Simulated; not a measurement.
# BiRbF6, PBE: a self-consistent calculation at fixed positions

Program: an electronic-structure code (development build), plane waves with its own PAW datasets. The cell matches entry 1527498 of the Crystallography Open Database, at 1.018 times its volume per atom.

## Input

Lengths are in Å, energies in eV and positions fractional. Keys for the starting density, mixing and convergence are left out.

```yaml
crystal:
  lattice:
    - [3.878341, 2.239159, 2.644906]
    - [-3.878341, 2.239159, 2.644906]
    - [0.0, -4.478327, 2.644906]
  atoms:
    - { symbol: Bi, position: [0.0, 0.0, 0.0] }
    - { symbol: Rb, position: [0.5, 0.5, 0.5] }
    - { symbol: F, position: [0.716, 0.789, 0.103] }
    - { symbol: F, position: [0.103, 0.716, 0.789] }
    - { symbol: F, position: [0.789, 0.103, 0.716] }
    - { symbol: F, position: [0.284, 0.211, 0.897] }
    - { symbol: F, position: [0.897, 0.284, 0.211] }
    - { symbol: F, position: [0.211, 0.897, 0.284] }
kpoints:
  mp_grid: { grid: [4, 4, 4], shift: [0.0, 0.0, 0.0] }
magnetization:
  spin_polarized: false
scf:
  occupations: { method: cold, width: 0.0397 }
  lower_state_search: "off"
hamiltonian:
  pseudopotentials: { kind: paw }
  xc: pbe
basis:
  ecutwfc: 420
```

## Result

- Free energy: -20513.7787 eV per cell, -2564.2223 eV per atom (its zero depends on the PAW datasets)
- Energy extrapolated to zero smearing: -20513.7787 eV per cell
- Valence electrons: 66
- k-points at the start of the run: 14
- Spin: not polarised

Electrons near each atom are the smooth valence density's integral over a sphere (radii in Å: Bi 1.40, Rb 1.40, F 0.96). The spheres may overlap, only waves up to 11 Å⁻¹ are summed, and the values aren't ionic charges.

| Atom | Electrons |
|---|---|
| Bi 1 | 14.15 |
| Rb 2 | 7.44 |
| F 3 | 6.76 |
| F 4 | 6.76 |
| F 5 | 6.76 |
| F 6 | 6.76 |
| F 7 | 6.76 |
| F 8 | 6.76 |

Long-wave Fourier components of the smooth valence density, as its integral over the cell times exp(-iG·r), in electrons:

| h k l | d, Å | Re | Im |
|---|---|---|---|
| 0 0 1 | 5.127 | 15.5 | 0.00 |
| 0 1 0 | 5.127 | 15.5 | 0.00 |
| 1 0 0 | 5.127 | 15.5 | 0.00 |
| 0 1 -1 | 3.878 | 11.9 | 0.00 |
| 1 0 -1 | 3.878 | 11.9 | 0.00 |
| 1 -1 0 | 3.878 | 11.9 | 0.00 |
| 0 1 1 | 3.416 | 15.9 | 0.00 |
| 1 0 1 | 3.416 | 15.9 | 0.00 |
| 1 1 0 | 3.416 | 15.9 | 0.00 |
| 1 1 -1 | 3.093 | 10.4 | 0.00 |
| 1 -1 1 | 3.093 | 10.4 | 0.00 |
| 1 -1 -1 | 3.093 | 10.4 | 0.00 |
| 1 1 1 | 2.645 | -20.4 | 0.00 |
| 0 0 2 | 2.563 | -5.26 | 0.00 |

This state isn't known to be the ground state.
